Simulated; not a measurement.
# TbAg2Si2, r2SCAN: a self-consistent calculation at fixed positions

Program: an electronic-structure code (development build), plane waves with its own PAW datasets. The cell is a known structure type with other elements put in, then strained and with its atoms displaced. It was generated, and needn't be a real material.

## Input

Lengths are in Å, energies in eV and positions fractional. Keys for the starting density, mixing and convergence are left out.

```yaml
crystal:
  lattice:
    - [0.0012, 4.186867, -0.043421]
    - [4.18949, 0.0012, -0.048137]
    - [2.158656, 2.151142, -5.376428]
  atoms:
    - { symbol: Tb, position: [0.003364, 0.880568, 0.033202] }
    - { symbol: Ag, position: [0.833311, 0.297197, 0.483866] }
    - { symbol: Ag, position: [0.254571, 0.774888, 0.467872] }
    - { symbol: Si, position: [0.431977, 0.384097, 0.260162] }
    - { symbol: Si, position: [0.666708, 0.616608, 0.720024] }
kpoints:
  mp_grid: { grid: [5, 5, 4], shift: [0.0, 0.5, 0.5] }
magnetization:
  spin_polarized: false
scf:
  occupations: { method: fermi_dirac }
  lower_state_search: standard
hamiltonian:
  pseudopotentials: { kind: paw }
  xc: r2scan
basis:
  ecutwfc: 500
```

## Result

- Free energy: -26437.0283 eV per cell, -5287.4057 eV per atom (its zero depends on the PAW datasets)
- Energy extrapolated to zero smearing: -26436.9536 eV per cell
- Valence electrons: 65
- k-points at the start of the run: 50
- Spin: not polarised

Electrons near each atom are the smooth valence density's integral over a sphere (radii in Å: Tb 1.40, Ag 1.40, Si 1.40). The spheres may overlap, only waves up to 11 Å⁻¹ are summed, and the values aren't ionic charges.

| Atom | Electrons |
|---|---|
| Tb 1 | 16.82 |
| Ag 2 | 18.63 |
| Ag 3 | 18.58 |
| Si 4 | 3.75 |
| Si 5 | 3.56 |

Long-wave Fourier components of the smooth valence density, as its integral over the cell times exp(-iG·r), in electrons:

| h k l | d, Å | Re | Im |
|---|---|---|---|
| 0 0 1 | 5.329 | -17.8 | -8.31 |
| 0 1 1 | 3.930 | 13.1 | 6.78 |
| 1 0 1 | 3.925 | 2.65 | -1.49 |
| 1 0 0 | 3.869 | 17.9 | -1.37 |
| 0 1 0 | 3.868 | 5.11 | 9.86 |
| 1 1 1 | 2.961 | -10.1 | 13.2 |
| 1 -1 0 | 2.961 | -14.5 | -7.42 |
| 0 1 2 | 2.741 | 7.62 | 3.41 |
| 1 0 2 | 2.737 | 19.1 | -4.60 |
| 1 0 -1 | 2.681 | 7.22 | 3.47 |
| 0 1 -1 | 2.679 | 7.52 | 8.38 |
| 0 0 2 | 2.664 | 29.8 | 2.33 |
| 1 1 2 | 2.624 | 29.6 | -0.85 |
| 1 -1 -1 | 2.590 | 30.2 | -9.76 |

This state isn't known to be the ground state.
